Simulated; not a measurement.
# Ce2Si2Os2, r2SCAN +U: a self-consistent calculation at fixed positions

Program: an electronic-structure code (development build), plane waves with its own PAW datasets. The cell is strained, with displaced atoms. It was generated, and needn't be a real material.

## Input

Lengths are in Å, energies in eV and positions fractional. Keys for the starting density, mixing and convergence are left out.

```yaml
crystal:
  lattice:
    - [4.009486, 0.000561, 0.000394]
    - [0.000561, 4.010257, -0.000317]
    - [0.000658, -0.000529, 6.69633]
  atoms:
    - { symbol: Ce, position: [0.293101, 0.229592, 0.669928], spin: 1.0 }
    - { symbol: Ce, position: [0.749322, 0.77835, 0.290362], spin: 1.0 }
    - { symbol: Si, position: [0.26327, 0.201744, 0.200905], spin: 0.0 }
    - { symbol: Si, position: [0.724472, 0.734679, 0.809728], spin: 0.0 }
    - { symbol: Os, position: [0.731293, 0.322985, 0.998985], spin: 2.0 }
    - { symbol: Os, position: [0.204575, 0.657836, 0.96566], spin: 2.0 }
kpoints:
  mp_grid: { grid: [5, 5, 3], shift: [0.5, 0.5, 0.5] }
magnetization:
  spin_polarized: true
scf:
  occupations: { method: fermi_dirac }
hamiltonian:
  pseudopotentials: { kind: paw }
  xc: r2scan
  hubbard:
    projectors: all-electron-ortho-atomic
    sites: [{ species: Ce, l: f, u_eff: 2.54 }]
basis:
  ecutwfc: 500
```

## Result

- Free energy: -37250.7708 eV per cell, -6208.4618 eV per atom (its zero depends on the PAW datasets)
- Energy extrapolated to zero smearing: -37250.7196 eV per cell
- Valence electrons: 64
- k-points at the start of the run: 38
- Spin: collinear
- Total spin moment of the cell: about 2.0 μB

Electrons near each atom are the smooth valence density's integral over a sphere (radii in Å: Ce 1.40, Si 1.40, Os 1.40). The spheres may overlap, only waves up to 11 Å⁻¹ are summed, and the values aren't ionic charges. The spin moments are the program's own, from other spheres that don't overlap.

| Atom | Electrons | Spin moment, μB |
|---|---|---|
| Ce 1 | 9.65 | 0.91 |
| Ce 2 | 9.71 | 0.91 |
| Si 3 | 4.04 | 0.01 |
| Si 4 | 4.82 | 0.00 |
| Os 5 | 15.87 | -0.03 |
| Os 6 | 15.80 | -0.02 |

Long-wave Fourier components of the smooth valence density, as its integral over the cell times exp(-iG·r), in electrons:

| h k l | d, Å | Re | Im |
|---|---|---|---|
| 0 0 1 | 6.696 | 23.1 | 2.17 |
| 0 1 0 | 4.010 | -8.97 | -0.66 |
| 1 0 0 | 4.010 | -0.52 | 0.65 |
| 0 1 -1 | 3.441 | -16.4 | 2.89 |
| 1 0 1 | 3.440 | 11.7 | 1.07 |
| 0 1 1 | 3.440 | -5.11 | -1.58 |
| 1 0 -1 | 3.440 | -7.21 | 2.72 |
| 0 0 2 | 3.348 | 9.02 | 2.61 |
| 1 1 0 | 2.836 | 3.62 | 4.49 |
| 1 -1 0 | 2.835 | -5.74 | -3.43 |
| 1 1 1 | 2.611 | 13.4 | 4.17 |
| 1 1 -1 | 2.611 | 15.6 | 1.29 |
| 1 -1 1 | 2.611 | -14.8 | -3.83 |
| 1 -1 -1 | 2.610 | -16.9 | 0.38 |

This state isn't known to be the ground state. An open f shell has many self-consistent states, and a run often ends in a higher one.
